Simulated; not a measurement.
# Si4Pt4Ag2Yb2S4, r2SCAN +U: a self-consistent calculation at fixed positions

Program: an electronic-structure code (development build), plane waves with its own PAW datasets. The cell is a stack of two films. It was generated, and needn't be a real material.

## Input

Lengths are in Å, energies in eV and positions fractional. Keys for the starting density, mixing and convergence are left out.

```yaml
crystal:
  lattice:
    - [5.794319, -0.028349, -0.033675]
    - [-0.027497, 5.656726, -0.079203]
    - [-0.06027, -0.14615, 10.460328]
  atoms:
    - { symbol: Si, position: [0.254421, 0.013807, 0.101931] }
    - { symbol: Si, position: [0.08034, 0.692109, 0.28959] }
    - { symbol: Si, position: [0.743743, 0.16697, 0.293351] }
    - { symbol: Si, position: [0.576515, 0.526603, 0.091754] }
    - { symbol: Pt, position: [0.868753, 0.849568, 0.096037] }
    - { symbol: Pt, position: [0.491486, 0.871281, 0.293084] }
    - { symbol: Pt, position: [0.369527, 0.333471, 0.289123] }
    - { symbol: Pt, position: [0.965363, 0.346528, 0.098889] }
    - { symbol: Ag, position: [0.176579, 0.357782, 0.516215] }
    - { symbol: Ag, position: [0.188549, 0.863675, 0.795005] }
    - { symbol: Yb, position: [0.672193, 0.854721, 0.527995] }
    - { symbol: Yb, position: [0.68312, 0.352589, 0.788974] }
    - { symbol: S, position: [0.690283, 0.856153, 0.859271] }
    - { symbol: S, position: [0.174199, 0.870602, 0.582285] }
    - { symbol: S, position: [0.174174, 0.375336, 0.815858] }
    - { symbol: S, position: [0.680232, 0.362991, 0.538924] }
kpoints:
  mp_grid: { grid: [3, 3, 2], shift: [0.5, 0.5, 0.5] }
magnetization:
  spin_polarized: false
scf:
  occupations: { method: fermi_dirac }
  lower_state_search: "off"
hamiltonian:
  pseudopotentials: { kind: paw }
  xc: r2scan
  hubbard:
    projectors: all-electron-ortho-atomic
    sites: [{ species: Yb, l: f, u: 5.06, j: 0.4 }]
basis:
  ecutwfc: 500
```

## Result

- Free energy: -99151.1865 eV per cell, -6196.9492 eV per atom (its zero depends on the PAW datasets)
- Energy extrapolated to zero smearing: -99151.0212 eV per cell
- Valence electrons: 198
- k-points at the start of the run: 9
- Spin: not polarised

Electrons near each atom are the smooth valence density's integral over a sphere (radii in Å: Si 1.40, Pt 1.40, Ag 1.40, Yb 1.40, S 1.32). The spheres may overlap, only waves up to 11 Å⁻¹ are summed, and the values aren't ionic charges.

| Atom | Electrons |
|---|---|
| Si 1 | 3.20 |
| Si 2 | 3.06 |
| Si 3 | 3.54 |
| Si 4 | 3.10 |
| Pt 5 | 17.04 |
| Pt 6 | 17.23 |
| Pt 7 | 17.06 |
| Pt 8 | 16.92 |
| Ag 9 | 17.88 |
| Ag 10 | 18.01 |
| Yb 11 | 22.10 |
| Yb 12 | 22.03 |
| S 13 | 5.20 |
| S 14 | 5.36 |
| S 15 | 5.15 |
| S 16 | 5.34 |

Eigenvalues of the Hubbard occupation matrices (for one spin):

- Yb 11 4f: 0.98 0.98 0.98 0.99 0.99 0.99 1.00
- Yb 12 4f: 0.97 0.98 0.98 0.99 0.99 0.99 1.00

Long-wave Fourier components of the smooth valence density, as its integral over the cell times exp(-iG·r), in electrons:

| h k l | d, Å | Re | Im |
|---|---|---|---|
| 0 0 1 | 10.457 | -11.3 | -4.55 |
| 1 0 0 | 5.794 | -4.74 | 10.1 |
| 0 1 0 | 5.655 | 4.03 | -2.31 |
| 0 0 2 | 5.228 | -12.8 | -5.80 |
| 1 0 -1 | 5.093 | 32.9 | 3.41 |
| 1 0 1 | 5.043 | 19.2 | 18.0 |
| 0 1 -1 | 5.034 | -2.29 | 1.67 |
| 0 1 1 | 4.917 | -2.62 | -5.78 |
| 1 -1 0 | 4.067 | 3.90 | 11.7 |
| 1 1 0 | 4.027 | -17.9 | 0.85 |
| 1 0 -2 | 3.905 | 8.13 | 43.7 |
| 0 1 -2 | 3.894 | -2.25 | 10.1 |
| 1 0 2 | 3.859 | 38.5 | -14.9 |
| 1 -1 1 | 3.806 | 20.2 | -40.0 |

This state isn't known to be the ground state.
